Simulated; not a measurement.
# Sn2Er2Pt4, a composed functional: a self-consistent calculation at fixed positions

Program: an electronic-structure code (development build), plane waves with its own PAW datasets. The cell matches entry 1524782 of the Crystallography Open Database, at 0.994 times its volume per atom.

## Input

Lengths are in Å, energies in eV and positions fractional. Keys for the starting density, mixing and convergence are left out.

```yaml
crystal:
  lattice:
    - [2.244666, 3.887872, 0.0]
    - [-2.244666, 3.887872, 0.0]
    - [0.0, 0.0, 8.921772]
  atoms:
    - { symbol: Sn, position: [0.0, 0.0, 0.0] }
    - { symbol: Sn, position: [0.0, 0.0, 0.5] }
    - { symbol: Er, position: [0.3333, 0.3334, 0.25] }
    - { symbol: Er, position: [0.6666, 0.6667, 0.75] }
    - { symbol: Pt, position: [0.3333, 0.3334, 0.59] }
    - { symbol: Pt, position: [0.6666, 0.6667, 0.09] }
    - { symbol: Pt, position: [0.3333, 0.3334, 0.91] }
    - { symbol: Pt, position: [0.6667, 0.6667, 0.41] }
kpoints:
  mp_grid: { grid: [5, 5, 2], shift: [0.0, 0.0, 0.0] }
magnetization:
  spin_polarized: false
scf:
  occupations: { method: gaussian, width: 0.0512 }
  lower_state_search: "off"
hamiltonian:
  pseudopotentials: { kind: paw }
  xc: { exchange: pbe, correlation: lda }
basis:
  ecutwfc: 420
```

## Result

- Free energy: -86954.9707 eV per cell, -10869.3713 eV per atom (its zero depends on the PAW datasets)
- Energy extrapolated to zero smearing: -86954.9195 eV per cell
- Valence electrons: 144
- k-points at the start of the run: 26
- Spin: not polarised

Electrons near each atom are the smooth valence density's integral over a sphere (radii in Å: Sn 1.40, Er 1.40, Pt 1.40). The spheres may overlap, only waves up to 11 Å⁻¹ are summed, and the values aren't ionic charges.

| Atom | Electrons |
|---|---|
| Sn 1 | 12.49 |
| Sn 2 | 12.49 |
| Er 3 | 20.13 |
| Er 4 | 20.13 |
| Pt 5 | 17.16 |
| Pt 6 | 17.16 |
| Pt 7 | 17.16 |
| Pt 8 | 17.16 |

Long-wave Fourier components of the smooth valence density, as its integral over the cell times exp(-iG·r), in electrons:

| h k l | d, Å | Re | Im |
|---|---|---|---|
| 0 0 2 | 4.461 | 9.86 | 0.00 |
| 0 1 0 | 3.888 | -23.7 | 0.01 |
| 1 0 0 | 3.888 | -23.7 | -0.01 |
| 1 1 0 | 3.888 | -23.7 | 0.00 |
| 0 1 1 | 3.564 | -4.57 | 0.00 |
| 0 1 -1 | 3.564 | 4.57 | 0.00 |
| 1 0 1 | 3.564 | -4.58 | -0.01 |
| 1 0 -1 | 3.564 | 4.57 | 0.00 |
| 1 1 1 | 3.564 | 4.58 | 0.00 |
| 1 1 -1 | 3.564 | -4.57 | -0.01 |
| 0 1 2 | 2.931 | 21.3 | 0.00 |
| 0 1 -2 | 2.931 | 21.3 | 0.00 |
| 1 0 2 | 2.931 | 21.3 | 0.01 |
| 1 0 -2 | 2.931 | 21.3 | 0.00 |

A later search on this cell and these settings reached a state 1.5 meV per atom lower, so the state above isn't the ground state.
